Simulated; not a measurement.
# Ag2S6Ta2, PBE: a self-consistent calculation at fixed positions

Program: an electronic-structure code (development build), plane waves with its own PAW datasets. The cell is strained, with displaced atoms. It was generated, and needn't be a real material.

## Input

Lengths are in Å, energies in eV and positions fractional. Keys for the starting density, mixing and convergence are left out.

```yaml
crystal:
  lattice:
    - [3.385199, 0.032546, 0.076396]
    - [1.624814, -6.866856, 0.043087]
    - [-0.17537, 0.005388, -7.781429]
  atoms:
    - { symbol: Ag, position: [0.001218, 0.013927, 0.7531] }
    - { symbol: Ag, position: [0.995482, 0.988156, 0.246368] }
    - { symbol: S, position: [0.87328, 0.22076, 0.997104] }
    - { symbol: S, position: [0.055643, 0.791737, 0.526708] }
    - { symbol: S, position: [0.677967, 0.642875, 0.864321] }
    - { symbol: S, position: [0.338991, 0.377559, 0.34644] }
    - { symbol: Ta, position: [0.265077, 0.485515, 0.010127] }
    - { symbol: Ta, position: [0.764887, 0.540156, 0.517981] }
    - { symbol: S, position: [0.716343, 0.66821, 0.213337] }
    - { symbol: S, position: [0.325228, 0.338284, 0.677167] }
kpoints:
  mp_grid: { grid: [6, 3, 3], shift: [0.5, 0.5, 0.5] }
magnetization:
  spin_polarized: false
scf:
  occupations: { method: fermi_dirac }
  lower_state_search: "off"
hamiltonian:
  pseudopotentials: { kind: paw }
  xc: pbe
basis:
  ecutwfc: 420
```

## Result

- Free energy: -40462.9283 eV per cell, -4046.2928 eV per atom (its zero depends on the PAW datasets)
- Energy extrapolated to zero smearing: -40462.9242 eV per cell
- Valence electrons: 100
- k-points at the start of the run: 27
- Spin: not polarised

Electrons near each atom are the smooth valence density's integral over a sphere (radii in Å: Ag 1.40, S 1.32, Ta 1.40). The spheres may overlap, only waves up to 11 Å⁻¹ are summed, and the values aren't ionic charges.

| Atom | Electrons |
|---|---|
| Ag 1 | 18.12 |
| Ag 2 | 17.97 |
| S 3 | 5.54 |
| S 4 | 5.69 |
| S 5 | 5.65 |
| S 6 | 5.52 |
| Ta 7 | 11.40 |
| Ta 8 | 11.54 |
| S 9 | 5.45 |
| S 10 | 5.46 |

Long-wave Fourier components of the smooth valence density, as its integral over the cell times exp(-iG·r), in electrons:

| h k l | d, Å | Re | Im |
|---|---|---|---|
| 0 0 1 | 7.776 | 0.21 | 0.77 |
| 0 1 0 | 6.882 | 2.98 | 1.98 |
| 0 1 -1 | 5.159 | -3.08 | -5.72 |
| 0 1 1 | 5.148 | 4.28 | -5.13 |
| 0 0 2 | 3.888 | -13.1 | -1.55 |
| 0 2 0 | 3.441 | 31.7 | -1.99 |
| 0 1 -2 | 3.388 | -37.0 | 0.62 |
| 0 1 2 | 3.382 | -36.5 | 0.79 |
| 1 0 0 | 3.299 | 26.9 | 1.88 |
| 1 1 0 | 3.270 | 22.7 | 2.14 |
| 0 2 -1 | 3.149 | -3.36 | -2.40 |
| 0 2 1 | 3.144 | 5.03 | -3.43 |
| 1 0 -1 | 3.086 | -1.37 | -6.11 |
| 1 1 -1 | 3.063 | -0.24 | 4.25 |

This state isn't known to be the ground state.
